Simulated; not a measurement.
# Yb2N2, PBEsol: a self-consistent calculation at fixed positions

Program: an electronic-structure code (development build), plane waves with its own PAW datasets. The cell is strained, with displaced atoms. It was generated, and needn't be a real material.

## Input

Lengths are in Å, energies in eV and positions fractional. Keys for the starting density, mixing and convergence are left out.

```yaml
crystal:
  lattice:
    - [-2.342006, -0.00113, 2.344422]
    - [2.344158, -0.002822, 2.346574]
    - [-0.001692, 4.674639, -0.003952]
  atoms:
    - { symbol: Yb, position: [0.999397, 0.000727, 0.993826] }
    - { symbol: Yb, position: [0.495005, 0.483017, 0.476392] }
    - { symbol: "N", position: [0.012988, 0.013822, 0.517831] }
    - { symbol: "N", position: [0.491078, 0.494773, 0.987313] }
kpoints:
  mp_grid: { grid: [5, 5, 4], shift: [0.0, 0.5, 0.0] }
magnetization:
  spin_polarized: false
scf:
  occupations: { method: fermi_dirac }
  lower_state_search: "off"
hamiltonian:
  pseudopotentials: { kind: paw }
  xc: pbesol
basis:
  ecutwfc: 420
```

## Result

- Free energy: -28115.3779 eV per cell, -7028.8445 eV per atom (its zero depends on the PAW datasets)
- Energy extrapolated to zero smearing: -28115.2478 eV per cell
- Valence electrons: 58
- k-points at the start of the run: 51
- Spin: not polarised

Electrons near each atom are the smooth valence density's integral over a sphere (radii in Å: Yb 1.40, N 1.02). The spheres may overlap, only waves up to 11 Å⁻¹ are summed, and the values aren't ionic charges.

| Atom | Electrons |
|---|---|
| Yb 1 | 22.40 |
| Yb 2 | 22.39 |
| N 3 | 4.87 |
| N 4 | 4.86 |

Long-wave Fourier components of the smooth valence density, as its integral over the cell times exp(-iG·r), in electrons:

| h k l | d, Å | Re | Im |
|---|---|---|---|
| 0 0 1 | 4.675 | 0.22 | -1.34 |
| 0 1 0 | 3.317 | 0.08 | -2.39 |
| 1 0 0 | 3.314 | 0.00 | -1.00 |
| 0 1 -1 | 2.707 | 24.3 | -1.24 |
| 1 0 -1 | 2.704 | 24.2 | -2.35 |
| 0 1 1 | 2.703 | 23.9 | 4.67 |
| 1 0 1 | 2.703 | 24.2 | 3.58 |
| 1 1 0 | 2.345 | 32.6 | 1.65 |
| 1 -1 0 | 2.343 | 32.8 | -0.83 |
| 0 0 2 | 2.337 | 32.0 | 4.86 |
| 1 1 -1 | 2.098 | 0.00 | -0.16 |
| 1 -1 1 | 2.095 | 0.02 | 0.11 |
| 1 1 1 | 2.095 | 0.55 | -2.03 |
| 1 -1 -1 | 2.094 | 0.31 | 2.01 |

This state isn't known to be the ground state.
